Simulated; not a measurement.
# Sn2Ca6H4, r2SCAN: a self-consistent calculation at fixed positions

Program: an electronic-structure code (development build), plane waves with its own PAW datasets. The cell is a slab in vacuum. It was generated, and needn't be a real material.

## Input

Lengths are in Å, energies in eV and positions fractional. Keys for the starting density, mixing and convergence are left out.

```yaml
crystal:
  lattice:
    - [6.686997, 0.0, 0.0]
    - [-1.234312, -6.815403, 0.0]
    - [0.0, 0.0, 13.627847]
  atoms:
    - { symbol: Sn, position: [0.31764, 0.698564, 0.143466] }
    - { symbol: Sn, position: [0.718592, 0.296285, 0.330352] }
    - { symbol: Ca, position: [0.893754, 0.112766, 0.144509] }
    - { symbol: Ca, position: [0.125807, 0.886586, 0.331812] }
    - { symbol: Ca, position: [0.814721, 0.59318, 0.142271] }
    - { symbol: Ca, position: [0.218558, 0.413298, 0.330727] }
    - { symbol: Ca, position: [0.603002, 0.804952, 0.33564] }
    - { symbol: Ca, position: [0.421288, 0.204237, 0.141984] }
    - { symbol: H, position: [0.161121, 0.14874, 0.241057] }
    - { symbol: H, position: [0.85897, 0.845405, 0.047889] }
    - { symbol: H, position: [0.872167, 0.852645, 0.236647] }
    - { symbol: H, position: [0.153, 0.137367, 0.049497] }
kpoints:
  mp_grid: { grid: [3, 3, 1], shift: [0.5, 0.0, 0.0] }
magnetization:
  spin_polarized: false
scf:
  occupations: { method: cold, width: 0.1126 }
  lower_state_search: "off"
hamiltonian:
  pseudopotentials: { kind: paw }
  xc: r2scan
basis:
  ecutwfc: 500
```

## Result

- Free energy: -23072.4737 eV per cell, -1922.7061 eV per atom (its zero depends on the PAW datasets)
- Energy extrapolated to zero smearing: -23072.4737 eV per cell
- Valence electrons: 92
- k-points at the start of the run: 5
- Spin: not polarised

Electrons near each atom are the smooth valence density's integral over a sphere (radii in Å: Sn 1.40, Ca 1.40, H 0.66). The spheres may overlap, only waves up to 11 Å⁻¹ are summed, and the values aren't ionic charges.

| Atom | Electrons |
|---|---|
| Sn 1 | 12.22 |
| Sn 2 | 12.24 |
| Ca 3 | 8.51 |
| Ca 4 | 8.46 |
| Ca 5 | 8.45 |
| Ca 6 | 8.42 |
| Ca 7 | 8.41 |
| Ca 8 | 8.45 |
| H 9 | 0.72 |
| H 10 | 0.64 |
| H 11 | 0.72 |
| H 12 | 0.65 |

Long-wave Fourier components of the smooth valence density, as its integral over the cell times exp(-iG·r), in electrons:

| h k l | d, Å | Re | Im |
|---|---|---|---|
| 0 0 1 | 13.628 | 7.72 | -72.7 |
| 0 1 0 | 6.815 | -1.20 | 0.14 |
| 0 0 2 | 6.814 | -29.0 | -5.93 |
| 1 0 0 | 6.580 | -1.58 | 0.43 |
| 0 1 1 | 6.096 | 0.39 | 4.82 |
| 0 1 -1 | 6.096 | 1.10 | 1.80 |
| 1 0 1 | 5.925 | 1.29 | -1.70 |
| 1 0 -1 | 5.925 | 0.16 | -4.99 |
| 1 -1 0 | 5.221 | -4.56 | 1.50 |
| 1 -1 1 | 4.876 | 3.62 | 3.77 |
| 1 -1 -1 | 4.876 | 1.03 | -5.51 |
| 0 1 2 | 4.819 | 5.96 | 1.29 |
| 0 1 -2 | 4.819 | -3.40 | 1.34 |
| 1 0 2 | 4.733 | -3.75 | -0.71 |

This state isn't known to be the ground state.
